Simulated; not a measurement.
# Pb2Ir3Se2, r2SCAN: a self-consistent calculation at fixed positions

Program: an electronic-structure code (development build), plane waves with its own PAW datasets. The cell is a known structure type with other elements put in, then strained and with its atoms displaced. It was generated, and needn't be a real material.

## Input

Lengths are in Å, energies in eV and positions fractional. Keys for the starting density, mixing and convergence are left out.

```yaml
crystal:
  lattice:
    - [2.898541, -1.656068, -4.702401]
    - [0.024835, 3.300525, -4.683084]
    - [2.853762, 1.658892, 4.673981]
  atoms:
    - { symbol: Pb, position: [0.011209, 0.966552, 0.964744] }
    - { symbol: Pb, position: [0.496393, 0.502145, 0.500349] }
    - { symbol: Ir, position: [0.516776, 0.019382, 0.519419] }
    - { symbol: Ir, position: [0.012819, 0.482966, 0.489132] }
    - { symbol: Ir, position: [0.976566, 0.0223, 0.498831] }
    - { symbol: Se, position: [0.301097, 0.281142, 0.874193] }
    - { symbol: Se, position: [0.702545, 0.70743, 0.149475] }
kpoints:
  mp_grid: { grid: [4, 4, 4], shift: [0.0, 0.5, 0.5] }
magnetization:
  spin_polarized: false
scf:
  occupations: { method: methfessel_paxton, width: 0.0826 }
  lower_state_search: "off"
hamiltonian:
  pseudopotentials: { kind: paw }
  xc: r2scan
basis:
  ecutwfc: 500
```

## Result

- Free energy: -70643.8475 eV per cell, -10091.9782 eV per atom (its zero depends on the PAW datasets)
- Energy extrapolated to zero smearing: -70643.8476 eV per cell
- Valence electrons: 111
- k-points at the start of the run: 32
- Spin: not polarised

Electrons near each atom are the smooth valence density's integral over a sphere (radii in Å: Pb 1.40, Ir 1.40, Se 1.40). The spheres may overlap, only waves up to 11 Å⁻¹ are summed, and the values aren't ionic charges.

| Atom | Electrons |
|---|---|
| Pb 1 | 12.13 |
| Pb 2 | 12.13 |
| Ir 3 | 16.32 |
| Ir 4 | 16.25 |
| Ir 5 | 16.19 |
| Se 6 | 15.47 |
| Se 7 | 15.58 |

Long-wave Fourier components of the smooth valence density, as its integral over the cell times exp(-iG·r), in electrons:

| h k l | d, Å | Re | Im |
|---|---|---|---|
| 1 0 0 | 4.703 | 5.25 | 1.46 |
| 1 1 -1 | 4.686 | 9.03 | -3.40 |
| 0 0 1 | 4.681 | -23.3 | 1.66 |
| 0 1 0 | 4.673 | 6.99 | -2.90 |
| 1 1 0 | 4.077 | -14.8 | 3.52 |
| 1 0 -1 | 4.056 | -16.8 | -3.67 |
| 0 1 -1 | 4.042 | -15.6 | -0.37 |
| 2 1 -1 | 2.883 | 25.6 | 0.40 |
| 1 0 1 | 2.876 | 15.6 | -3.29 |
| 0 1 1 | 2.867 | 16.7 | 7.61 |
| 1 -1 0 | 2.865 | 25.0 | 1.64 |
| 1 2 -1 | 2.865 | 25.2 | 2.30 |
| 1 1 -2 | 2.861 | 17.7 | 1.18 |
| 2 1 0 | 2.462 | 21.7 | -0.55 |

This state isn't known to be the ground state.
